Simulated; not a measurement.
# Pd2Zn6, r2SCAN with spin-orbit coupling: a self-consistent calculation at fixed positions

Program: an electronic-structure code (development build), plane waves with its own PAW datasets. The cell is a known structure type with other elements put in, then strained and with its atoms displaced. It was generated, and needn't be a real material.

## Input

Lengths are in Å, energies in eV and positions fractional. Keys for the starting density, mixing and convergence are left out.

```yaml
crystal:
  lattice:
    - [-0.047067, 3.920043, -0.000943]
    - [3.893837, -0.047067, 0.040216]
    - [1.840418, 1.938433, -7.80616]
  atoms:
    - { symbol: Pd, position: [0.049451, 0.169024, 0.744474] }
    - { symbol: Pd, position: [0.848913, 0.898611, 0.260649] }
    - { symbol: Zn, position: [0.454196, 0.923071, 0.044475] }
    - { symbol: Zn, position: [0.998808, 0.482084, 0.014331] }
    - { symbol: Zn, position: [0.77939, 0.25278, 0.481494] }
    - { symbol: Zn, position: [0.20787, 0.71963, 0.514026] }
    - { symbol: Zn, position: [0.654892, 0.642245, 0.723825] }
    - { symbol: Zn, position: [0.383265, 0.412503, 0.251574] }
kpoints:
  mp_grid: { grid: [5, 5, 3], shift: [0.0, 0.0, 0.0] }
magnetization:
  noncollinear: true
  spin_orbit: true
scf:
  occupations: { method: fermi_dirac }
hamiltonian:
  pseudopotentials: { kind: paw_fr }
  xc: r2scan
basis:
  ecutwfc: 500
```

## Result

- Free energy: -33899.1189 eV per cell, -4237.3899 eV per atom (its zero depends on the PAW datasets)
- Energy extrapolated to zero smearing: -33899.0752 eV per cell
- Valence electrons: 108
- k-points at the start of the run: 38
- Spin: spinor wavefunctions, with every site's spin moment under 0.01 μB

Electrons near each atom are the smooth valence density's integral over a sphere (radii in Å: Pd 1.40, Zn 1.40). The spheres may overlap, only waves up to 11 Å⁻¹ are summed, and the values aren't ionic charges.

| Atom | Electrons |
|---|---|
| Pd 1 | 17.37 |
| Pd 2 | 17.45 |
| Zn 3 | 11.38 |
| Zn 4 | 11.28 |
| Zn 5 | 11.48 |
| Zn 6 | 11.48 |
| Zn 7 | 11.37 |
| Zn 8 | 11.50 |

Long-wave Fourier components of the smooth valence density, as its integral over the cell times exp(-iG·r), in electrons:

| h k l | d, Å | Re | Im |
|---|---|---|---|
| 0 0 1 | 7.824 | -4.03 | -4.55 |
| 0 0 2 | 3.912 | -9.93 | -8.31 |
| 1 0 1 | 3.802 | -1.24 | 4.04 |
| 1 0 0 | 3.802 | 13.2 | 5.99 |
| 0 1 0 | 3.796 | 0.61 | 1.78 |
| 0 1 1 | 3.759 | 7.68 | -1.64 |
| 0 1 -1 | 3.151 | -5.22 | 5.17 |
| 1 0 2 | 3.134 | -6.04 | -4.65 |
| 1 0 -1 | 3.133 | -4.91 | -11.7 |
| 0 1 2 | 3.089 | -0.65 | 4.16 |
| 1 -1 0 | 2.796 | 2.42 | 15.0 |
| 1 1 1 | 2.729 | 6.34 | -7.70 |
| 1 -1 1 | 2.645 | -3.14 | 1.91 |
| 1 -1 -1 | 2.620 | -0.80 | 0.48 |

This state isn't known to be the ground state.
